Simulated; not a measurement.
# NdC, a composed functional: a self-consistent calculation at fixed positions

Program: an electronic-structure code (development build), plane waves with its own PAW datasets. The cell is a known structure type with other elements put in, at an estimated volume. It was generated, and needn't be a real material.

## Input

Lengths are in Å, energies in eV and positions fractional. Keys for the starting density, mixing and convergence are left out.

```yaml
crystal:
  lattice:
    - [0.0, 2.654434, 2.654434]
    - [2.654434, 0.0, 2.654434]
    - [2.654434, 2.654434, 0.0]
  atoms:
    - { symbol: Nd, position: [0.0, 0.0, 0.0] }
    - { symbol: C, position: [0.5, 0.5, 0.5] }
kpoints:
  mp_grid: { grid: [4, 4, 4], shift: [0, 0, 0] }
magnetization:
  spin_polarized: false
scf:
  occupations: { method: fermi_dirac }
hamiltonian:
  pseudopotentials: { kind: paw }
  xc: { exchange: pbe, correlation: pbe, exx: { coeff: 0.177 } }
basis:
  ecutwfc: 420
```

## Result

The hybrid ran on the mesh above. Its free energy and density were then corrected to a 6×6×6 mesh, by adding the change that a PBE run showed between the two meshes.

- Free energy: -7579.6151 eV per cell, -3789.8076 eV per atom (its zero depends on the PAW datasets)
- Valence electrons: 18
- k-points at the start of the run: 8
- Spin: not polarised

Electrons near each atom are the smooth valence density's integral over a sphere (radii in Å: Nd 1.40, C 1.06). The spheres may overlap, only waves up to 11 Å⁻¹ are summed, and the values aren't ionic charges.

| Atom | Electrons |
|---|---|
| Nd 1 | 11.41 |
| C 2 | 3.54 |

Long-wave Fourier components of the smooth valence density, as its integral over the cell times exp(-iG·r), in electrons:

| h k l | d, Å | Re | Im |
|---|---|---|---|
| 0 1 0 | 3.065 | 4.11 | 0.00 |
| 1 0 0 | 3.065 | 4.11 | 0.00 |
| 1 1 1 | 3.065 | 4.11 | 0.00 |
| 0 0 1 | 3.065 | 4.11 | 0.00 |
| 0 1 1 | 2.654 | 7.48 | 0.00 |
| 1 0 1 | 2.654 | 7.48 | 0.00 |
| 1 1 0 | 2.654 | 7.48 | 0.00 |
| 0 1 -1 | 1.877 | 3.45 | 0.00 |
| 1 0 -1 | 1.877 | 3.45 | 0.00 |
| 1 1 2 | 1.877 | 3.45 | 0.00 |
| 1 2 1 | 1.877 | 3.45 | 0.00 |
| 1 -1 0 | 1.877 | 3.45 | 0.00 |
| 2 1 1 | 1.877 | 3.45 | 0.00 |
| 0 2 1 | 1.601 | 0.89 | 0.00 |

A later search on this cell and these settings reached a lower state, so the state above isn't the ground state.
